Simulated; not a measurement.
# RhLa2In8, a composed functional: a self-consistent calculation at fixed positions

Program: an electronic-structure code (development build), plane waves with its own PAW datasets. The cell is strained, with displaced atoms. It was generated, and needn't be a real material.

## Input

Lengths are in Å, energies in eV and positions fractional. Keys for the starting density, mixing and convergence are left out.

```yaml
crystal:
  lattice:
    - [4.724409, -0.059512, -0.016664]
    - [-0.059512, 4.643371, 0.018548]
    - [-0.043785, 0.048735, 12.628469]
  atoms:
    - { symbol: Rh, position: [0.952119, 0.982611, 0.993404] }
    - { symbol: La, position: [0.933898, 0.080327, 0.293697] }
    - { symbol: La, position: [0.975272, 0.984543, 0.686352] }
    - { symbol: In, position: [0.508078, 0.941267, 0.49918] }
    - { symbol: In, position: [0.94885, 0.510713, 0.512604] }
    - { symbol: In, position: [0.462843, 0.992385, 0.125206] }
    - { symbol: In, position: [0.971154, 0.514308, 0.131009] }
    - { symbol: In, position: [0.500423, 0.009901, 0.883292] }
    - { symbol: In, position: [0.926085, 0.508857, 0.90905] }
    - { symbol: In, position: [0.511988, 0.500018, 0.29547] }
    - { symbol: In, position: [0.420456, 0.463568, 0.680995] }
kpoints:
  mp_grid: { grid: [4, 4, 2], shift: [0.5, 0.0, 0.0] }
magnetization:
  spin_polarized: false
scf:
  occupations: { method: fermi_dirac }
  lower_state_search: "off"
hamiltonian:
  pseudopotentials: { kind: paw }
  xc: { exchange: rpw86, correlation: pbe }
basis:
  ecutwfc: 420
```

## Result

- Free energy: -64230.9987 eV per cell, -5839.1817 eV per atom (its zero depends on the PAW datasets)
- Energy extrapolated to zero smearing: -64230.9153 eV per cell
- Valence electrons: 143
- k-points at the start of the run: 16
- Spin: not polarised

Electrons near each atom are the smooth valence density's integral over a sphere (radii in Å: Rh 1.40, La 1.40, In 1.40). The spheres may overlap, only waves up to 11 Å⁻¹ are summed, and the values aren't ionic charges.

| Atom | Electrons |
|---|---|
| Rh 1 | 16.40 |
| La 2 | 8.38 |
| La 3 | 8.29 |
| In 4 | 11.49 |
| In 5 | 11.52 |
| In 6 | 11.53 |
| In 7 | 11.63 |
| In 8 | 11.54 |
| In 9 | 11.64 |
| In 10 | 11.58 |
| In 11 | 11.52 |

Long-wave Fourier components of the smooth valence density, as its integral over the cell times exp(-iG·r), in electrons:

| h k l | d, Å | Re | Im |
|---|---|---|---|
| 0 0 1 | 12.628 | 13.1 | -2.36 |
| 0 0 2 | 6.314 | 12.6 | -5.60 |
| 1 0 0 | 4.723 | 6.26 | 11.8 |
| 0 1 0 | 4.642 | 6.30 | 2.15 |
| 1 0 -1 | 4.434 | 12.2 | 3.50 |
| 1 0 1 | 4.414 | 19.3 | 5.36 |
| 0 1 1 | 4.368 | 15.5 | 2.23 |
| 0 1 -1 | 4.346 | 16.8 | -2.63 |
| 0 0 3 | 4.209 | 0.01 | 14.0 |
| 1 0 -2 | 3.795 | 26.1 | 10.6 |
| 1 0 2 | 3.770 | 9.57 | 5.98 |
| 0 1 2 | 3.754 | 16.7 | 12.2 |
| 0 1 -2 | 3.726 | 13.7 | 4.90 |
| 1 -1 0 | 3.354 | -11.6 | -0.25 |

This state isn't known to be the ground state.
